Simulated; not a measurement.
# H4Si4Bi2, PBE: a self-consistent calculation at fixed positions

Program: an electronic-structure code (development build), plane waves with its own PAW datasets. The cell is a crystal's, with a point defect. It was generated, and needn't be a real material.

## Input

Lengths are in Å, energies in eV and positions fractional. Keys for the starting density, mixing and convergence are left out.

```yaml
crystal:
  lattice:
    - [6.703084, 3.923321, 0.031931]
    - [-2.23635, 3.926766, 0.066267]
    - [-0.017912, 0.069493, 4.874398]
  atoms:
    - { symbol: H, position: [0.168984, 0.493956, 0.100645] }
    - { symbol: Si, position: [0.667479, 0.994325, 0.096204] }
    - { symbol: H, position: [0.32866, 0.004953, 0.897239] }
    - { symbol: H, position: [0.833712, 0.502255, 0.906624] }
    - { symbol: Si, position: [0.167697, 0.495873, 0.451981] }
    - { symbol: H, position: [0.667906, 0.003713, 0.461618] }
    - { symbol: Si, position: [0.333988, 0.000353, 0.537018] }
    - { symbol: Si, position: [0.836791, 0.504098, 0.541068] }
    - { symbol: Bi, position: [0.995951, 0.002114, 0.996277] }
    - { symbol: Bi, position: [0.500404, 0.502365, 0.000786] }
kpoints:
  mp_grid: { grid: [3, 4, 4], shift: [0.5, 0.0, 0.0] }
magnetization:
  spin_polarized: false
scf:
  occupations: { method: fermi_dirac }
  lower_state_search: "off"
hamiltonian:
  pseudopotentials: { kind: paw }
  xc: pbe
basis:
  ecutwfc: 420
```

## Result

- Free energy: -27393.3972 eV per cell, -2739.3397 eV per atom (its zero depends on the PAW datasets)
- Energy extrapolated to zero smearing: -27393.3297 eV per cell
- Valence electrons: 50
- k-points at the start of the run: 26
- Spin: not polarised

Electrons near each atom are the smooth valence density's integral over a sphere (radii in Å: H 0.66, Si 1.40, Bi 1.40). The spheres may overlap, only waves up to 11 Å⁻¹ are summed, and the values aren't ionic charges.

| Atom | Electrons |
|---|---|
| H 1 | 0.62 |
| Si 2 | 3.31 |
| H 3 | 0.61 |
| H 4 | 0.60 |
| Si 5 | 3.12 |
| H 6 | 0.58 |
| Si 7 | 2.99 |
| Si 8 | 2.89 |
| Bi 9 | 12.76 |
| Bi 10 | 12.83 |

Long-wave Fourier components of the smooth valence density, as its integral over the cell times exp(-iG·r), in electrons:

| h k l | d, Å | Re | Im |
|---|---|---|---|
| 1 0 0 | 7.766 | 0.04 | 0.34 |
| 0 0 1 | 4.873 | 19.0 | -0.45 |
| 0 1 0 | 4.517 | 0.04 | 0.02 |
| 1 0 1 | 4.142 | -0.84 | 2.68 |
| 1 0 -1 | 4.113 | -1.32 | 1.71 |
| 1 1 0 | 3.925 | 14.6 | 0.02 |
| 1 -1 0 | 3.885 | 14.9 | 0.63 |
| 2 0 0 | 3.883 | 14.6 | 0.46 |
| 0 1 1 | 3.361 | 1.17 | 0.16 |
| 0 1 -1 | 3.266 | 1.03 | -0.08 |
| 1 1 1 | 3.101 | 19.4 | 0.89 |
| 1 -1 -1 | 3.069 | 14.2 | 0.81 |
| 2 0 1 | 3.048 | 14.0 | 0.04 |
| 2 0 -1 | 3.025 | 18.8 | -0.52 |

This state isn't known to be the ground state.
